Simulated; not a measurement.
# BiO3, r2SCAN: a self-consistent calculation at fixed positions

Program: an electronic-structure code (development build), plane waves with its own PAW datasets. The system is an isolated atom, molecule or cluster in a periodic box.

## Input

Lengths are in Å, energies in eV and positions fractional. Keys for the starting density, mixing and convergence are left out.

```yaml
crystal:
  lattice:
    - [14.063927, 0.0, 0.0]
    - [0.0, 14.063927, 0.0]
    - [0.0, 0.0, 14.063927]
  atoms:
    - { symbol: Bi, position: [0.5, 0.5, 0.5] }
    - { symbol: O, position: [0.625652156, 0.5, 0.5] }
    - { symbol: O, position: [0.437173922, 0.608817959, 0.5] }
    - { symbol: O, position: [0.437173922, 0.391182041, 0.5] }
kpoints:
  mp_grid: { grid: [1, 1, 1], shift: [0.0, 0.0, 0.0] }
magnetization:
  spin_polarized: false
scf:
  occupations: { method: fermi_dirac }
  lower_state_search: "off"
hamiltonian:
  pseudopotentials: { kind: paw }
  xc: r2scan
basis:
  ecutwfc: 500
```

## Result

- Free energy: -14104.2304 eV per cell, -3526.0576 eV per atom (its zero depends on the PAW datasets)
- Energy extrapolated to zero smearing: -14104.1107 eV per cell
- Valence electrons: 33
- k-points at the start of the run: 1
- Spin: not polarised

Electrons near each atom are the smooth valence density's integral over a sphere (radii in Å: Bi 1.40, O 0.95). The spheres may overlap, only waves up to 11 Å⁻¹ are summed, and the values aren't ionic charges.

| Atom | Electrons |
|---|---|
| Bi 1 | 14.27 |
| O 2 | 5.67 |
| O 3 | 5.67 |
| O 4 | 5.67 |

Long-wave Fourier components of the smooth valence density, as its integral over the cell times exp(-iG·r), in electrons:

| h k l | d, Å | Re | Im |
|---|---|---|---|
| 0 0 1 | 14.064 | -32.3 | 0.00 |
| 0 1 0 | 14.064 | -29.4 | 0.00 |
| 1 0 0 | 14.064 | -29.4 | -0.37 |
| 0 1 1 | 9.945 | 28.8 | 0.00 |
| 0 1 -1 | 9.945 | 28.8 | 0.00 |
| 1 0 1 | 9.945 | 28.8 | 0.36 |
| 1 0 -1 | 9.945 | 28.8 | 0.36 |
| 1 1 0 | 9.945 | 26.2 | -0.70 |
| 1 -1 0 | 9.945 | 26.2 | -0.70 |
| 1 1 1 | 8.120 | -25.6 | 0.69 |
| 1 1 -1 | 8.120 | -25.6 | 0.69 |
| 1 -1 1 | 8.120 | -25.6 | 0.69 |
| 1 -1 -1 | 8.120 | -25.6 | 0.69 |
| 0 0 2 | 7.032 | 30.2 | 0.00 |

This state isn't known to be the ground state.
